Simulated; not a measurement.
# N4Be4Ca2, a composed functional: a self-consistent calculation at fixed positions

Program: an electronic-structure code (development build), plane waves with its own PAW datasets. The cell matches entry 1535033 of the Crystallography Open Database, at 0.983 times its volume per atom.

## Input

Lengths are in Å, energies in eV and positions fractional. Keys for the starting density, mixing and convergence are left out.

```yaml
crystal:
  lattice:
    - [-2.764463, 2.764463, 3.419702]
    - [2.764463, -2.764463, 3.419702]
    - [2.764463, 2.764463, -3.419702]
  atoms:
    - { symbol: "N", position: [0.3312, 0.8312, 0.1624] }
    - { symbol: "N", position: [0.8312, 0.6688, 0.5] }
    - { symbol: "N", position: [0.6688, 0.1688, 0.8376] }
    - { symbol: "N", position: [0.1688, 0.3312, 0.5] }
    - { symbol: Be, position: [0.8794, 0.3794, 0.2588] }
    - { symbol: Be, position: [0.3794, 0.1206, 0.5] }
    - { symbol: Be, position: [0.1206, 0.6206, 0.7412] }
    - { symbol: Be, position: [0.6206, 0.8794, 0.5] }
    - { symbol: Ca, position: [0.25, 0.25, 0.0] }
    - { symbol: Ca, position: [0.75, 0.75, 0.0] }
kpoints:
  mp_grid: { grid: [4, 4, 5], shift: [0.5, 0.5, 0.5] }
magnetization:
  spin_polarized: false
scf:
  occupations: { method: fermi_dirac }
  lower_state_search: "off"
hamiltonian:
  pseudopotentials: { kind: paw }
  xc: { exchange: { rpw86: 0.86, rpbe: 0.14 }, correlation: pbe }
basis:
  ecutwfc: 420
```

## Result

- Free energy: -5609.6444 eV per cell, -560.9644 eV per atom (its zero depends on the PAW datasets)
- Energy extrapolated to zero smearing: -5609.6444 eV per cell
- Valence electrons: 48
- k-points at the start of the run: 26
- Spin: not polarised

Electrons near each atom are the smooth valence density's integral over a sphere (radii in Å: N 1.02, Be 1.31, Ca 1.40). The spheres may overlap, only waves up to 11 Å⁻¹ are summed, and the values aren't ionic charges.

| Atom | Electrons |
|---|---|
| N 1 | 5.12 |
| N 2 | 5.12 |
| N 3 | 5.12 |
| N 4 | 5.12 |
| Be 5 | 4.03 |
| Be 6 | 4.03 |
| Be 7 | 4.03 |
| Be 8 | 4.03 |
| Ca 9 | 8.56 |
| Ca 10 | 8.56 |

Long-wave Fourier components of the smooth valence density, as its integral over the cell times exp(-iG·r), in electrons:

| h k l | d, Å | Re | Im |
|---|---|---|---|
| 0 0 1 | 3.909 | 7.69 | 0.00 |
| 1 -1 0 | 3.909 | 7.69 | 0.00 |
| 1 1 -1 | 3.420 | 6.41 | 0.00 |
| 1 -1 1 | 2.764 | 3.66 | 0.00 |
| 1 -1 -1 | 2.764 | 3.66 | 0.00 |
| 0 2 -1 | 2.574 | -13.6 | 0.00 |
| 1 1 0 | 2.574 | -13.6 | 0.00 |
| 1 1 -2 | 2.574 | -13.6 | 0.00 |
| 2 0 -1 | 2.574 | -13.6 | 0.00 |
| 0 1 1 | 2.325 | 7.44 | 0.00 |
| 0 1 -2 | 2.325 | -7.44 | 0.00 |
| 1 0 1 | 2.325 | -7.44 | 0.00 |
| 1 0 -2 | 2.325 | 7.44 | 0.00 |
| 1 -2 0 | 2.325 | -7.44 | 0.00 |

This state isn't known to be the ground state.
